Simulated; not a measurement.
# Sc4Co8, a composed functional: a self-consistent calculation at fixed positions

Program: an electronic-structure code (development build), plane waves with its own PAW datasets. The cell matches entry 1524430 of the Crystallography Open Database, at 1.020 times its volume per atom.

## Input

Lengths are in Å, energies in eV and positions fractional. Keys for the starting density, mixing and convergence are left out.

```yaml
crystal:
  lattice:
    - [0.0, 6.93592606, 6.93592606]
    - [3.46796303, 0.0, 3.46796303]
    - [3.46796303, 3.46796303, 0.0]
  atoms:
    - { symbol: Sc, position: [0.0, 0.0, 0.0] }
    - { symbol: Sc, position: [0.5, 0.0, 0.0] }
    - { symbol: Sc, position: [0.125, 0.25, 0.25] }
    - { symbol: Sc, position: [0.625, 0.25, 0.25] }
    - { symbol: Co, position: [0.3125, 0.625, 0.625] }
    - { symbol: Co, position: [0.8125, 0.625, 0.625] }
    - { symbol: Co, position: [0.0625, 0.625, 0.625] }
    - { symbol: Co, position: [0.5625, 0.625, 0.625] }
    - { symbol: Co, position: [0.3125, 0.625, 0.125] }
    - { symbol: Co, position: [0.8125, 0.625, 0.125] }
    - { symbol: Co, position: [0.3125, 0.125, 0.625] }
    - { symbol: Co, position: [0.8125, 0.125, 0.625] }
kpoints:
  mp_grid: { grid: [3, 5, 5], shift: [0.5, 0.0, 0.0] }
magnetization:
  spin_polarized: true
scf:
  occupations: { method: methfessel_paxton, width: 0.2524 }
  lower_state_search: standard
hamiltonian:
  pseudopotentials: { kind: paw }
  xc:
    exchange: { pbe: { weight: 1.0, kappa: 1.013, mu: 0.2401 } }
    correlation: { pbesol: 1.0 }
basis:
  ecutwfc: 420
```

## Result

- Free energy: -49720.5327 eV per cell, -4143.3777 eV per atom (its zero depends on the PAW datasets)
- Energy extrapolated to zero smearing: -49720.5414 eV per cell
- Valence electrons: 180
- k-points at the start of the run: 24
- Spin: collinear
- Total spin moment of the cell: about -7.3 μB

Electrons near each atom are the smooth valence density's integral over a sphere (radii in Å: Sc 1.40, Co 1.39). The spheres may overlap, only waves up to 11 Å⁻¹ are summed, and the values aren't ionic charges. The spin moments are the program's own, from other spheres that don't overlap.

| Atom | Electrons | Spin moment, μB |
|---|---|---|
| Sc 1 | 9.56 | 0.26 |
| Sc 2 | 9.56 | 0.26 |
| Sc 3 | 9.56 | 0.26 |
| Sc 4 | 9.56 | 0.26 |
| Co 5 | 17.00 | -1.18 |
| Co 6 | 17.00 | -1.18 |
| Co 7 | 17.00 | -1.17 |
| Co 8 | 17.00 | -1.17 |
| Co 9 | 17.00 | -1.18 |
| Co 10 | 17.00 | -1.18 |
| Co 11 | 17.00 | -1.18 |
| Co 12 | 17.00 | -1.18 |

Long-wave Fourier components of the smooth valence density, as its integral over the cell times exp(-iG·r), in electrons:

| h k l | d, Å | Re | Im |
|---|---|---|---|
| 0 0 1 | 4.005 | -24.7 | 24.7 |
| 0 1 0 | 4.005 | -24.7 | 24.7 |
| 2 0 0 | 4.005 | -24.7 | 24.7 |
| 2 1 1 | 4.005 | -24.7 | -24.7 |
| 0 1 -1 | 2.452 | 20.8 | 0.00 |
| 2 0 -1 | 2.452 | 20.8 | 0.00 |
| 2 1 2 | 2.452 | 20.8 | 0.00 |
| 2 2 1 | 2.452 | 20.8 | 0.00 |
| 2 -1 0 | 2.452 | 20.8 | 0.00 |
| 4 1 1 | 2.452 | 20.8 | 0.00 |
| 0 1 2 | 2.091 | 36.7 | 36.7 |
| 0 2 1 | 2.091 | 36.7 | 36.7 |
| 2 0 2 | 2.091 | 36.7 | 36.7 |
| 2 1 -1 | 2.091 | 36.7 | -36.7 |

This state isn't known to be the ground state.
